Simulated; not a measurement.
# Cd7N6Sr6, PBE: a self-consistent calculation at fixed positions

Program: an electronic-structure code (development build), plane waves with its own PAW datasets. The system is an isolated atom, molecule or cluster in a periodic box.

## Input

Lengths are in Å, energies in eV and positions fractional. Keys for the starting density, mixing and convergence are left out.

```yaml
crystal:
  lattice:
    - [18.077339, 0.0, 0.0]
    - [0.0, 18.077339, 0.0]
    - [0.0, 0.0, 18.077339]
  atoms:
    - { symbol: Cd, position: [0.402564399, 0.668763368, 0.5] }
    - { symbol: Cd, position: [0.305128797, 0.5, 0.5] }
    - { symbol: Cd, position: [0.597435601, 0.668763368, 0.5] }
    - { symbol: "N", position: [0.402564399, 0.556254419, 0.56708867] }
    - { symbol: "N", position: [0.5, 0.61250895, 0.43291133] }
    - { symbol: Cd, position: [0.5, 0.5, 0.5] }
    - { symbol: "N", position: [0.402564399, 0.443745581, 0.43291133] }
    - { symbol: Cd, position: [0.402564399, 0.331236632, 0.5] }
    - { symbol: Sr, position: [0.402564399, 0.556254546, 0.338961425] }
    - { symbol: "N", position: [0.597435601, 0.556254419, 0.56708867] }
    - { symbol: Cd, position: [0.694871203, 0.5, 0.5] }
    - { symbol: "N", position: [0.5, 0.38749105, 0.56708867] }
    - { symbol: "N", position: [0.597435601, 0.443745581, 0.43291133] }
    - { symbol: Cd, position: [0.597435601, 0.331236632, 0.5] }
    - { symbol: Sr, position: [0.597435601, 0.556254546, 0.338961425] }
    - { symbol: Sr, position: [0.5, 0.387491177, 0.338961425] }
    - { symbol: Sr, position: [0.5, 0.612508823, 0.661038575] }
    - { symbol: Sr, position: [0.402564399, 0.443745454, 0.661038575] }
    - { symbol: Sr, position: [0.597435601, 0.443745454, 0.661038575] }
kpoints:
  mp_grid: { grid: [1, 1, 1], shift: [0.0, 0.0, 0.0] }
magnetization:
  spin_polarized: false
scf:
  occupations: { method: gaussian, width: 0.0137 }
  lower_state_search: "off"
hamiltonian:
  pseudopotentials: { kind: paw }
  xc: pbe
basis:
  ecutwfc: 420
```

## Result

- Free energy: -81336.7031 eV per cell, -4280.8791 eV per atom (its zero depends on the PAW datasets)
- Energy extrapolated to zero smearing: -81336.6958 eV per cell
- Valence electrons: 230
- k-points at the start of the run: 1
- Spin: not polarised

Electrons near each atom are the smooth valence density's integral over a sphere (radii in Å: Cd 1.40, N 1.02, Sr 1.40). The spheres may overlap, only waves up to 11 Å⁻¹ are summed, and the values aren't ionic charges.

| Atom | Electrons |
|---|---|
| Cd 1 | 18.63 |
| Cd 2 | 18.63 |
| Cd 3 | 18.63 |
| N 4 | 4.56 |
| N 5 | 4.56 |
| Cd 6 | 18.82 |
| N 7 | 4.56 |
| Cd 8 | 18.63 |
| Sr 9 | 8.04 |
| N 10 | 4.56 |
| Cd 11 | 18.63 |
| N 12 | 4.56 |
| N 13 | 4.56 |
| Cd 14 | 18.63 |
| Sr 15 | 8.04 |
| Sr 16 | 8.04 |
| Sr 17 | 8.04 |
| Sr 18 | 8.04 |
| Sr 19 | 8.04 |

Long-wave Fourier components of the smooth valence density, as its integral over the cell times exp(-iG·r), in electrons:

| h k l | d, Å | Re | Im |
|---|---|---|---|
| 0 0 1 | 18.077 | -197 | 0.00 |
| 0 1 0 | 18.077 | -175 | 0.00 |
| 1 0 0 | 18.077 | -175 | 0.00 |
| 0 1 1 | 12.783 | 147 | 0.00 |
| 0 1 -1 | 12.783 | 147 | 0.00 |
| 1 0 1 | 12.783 | 147 | 0.00 |
| 1 0 -1 | 12.783 | 147 | 0.00 |
| 1 1 0 | 12.783 | 130 | 0.00 |
| 1 -1 0 | 12.783 | 130 | 0.00 |
| 1 1 1 | 10.437 | -105 | 0.00 |
| 1 1 -1 | 10.437 | -107 | 0.00 |
| 1 -1 1 | 10.437 | -107 | 0.00 |
| 1 -1 -1 | 10.437 | -105 | 0.00 |
| 0 0 2 | 9.039 | 130 | 0.00 |

This state isn't known to be the ground state.
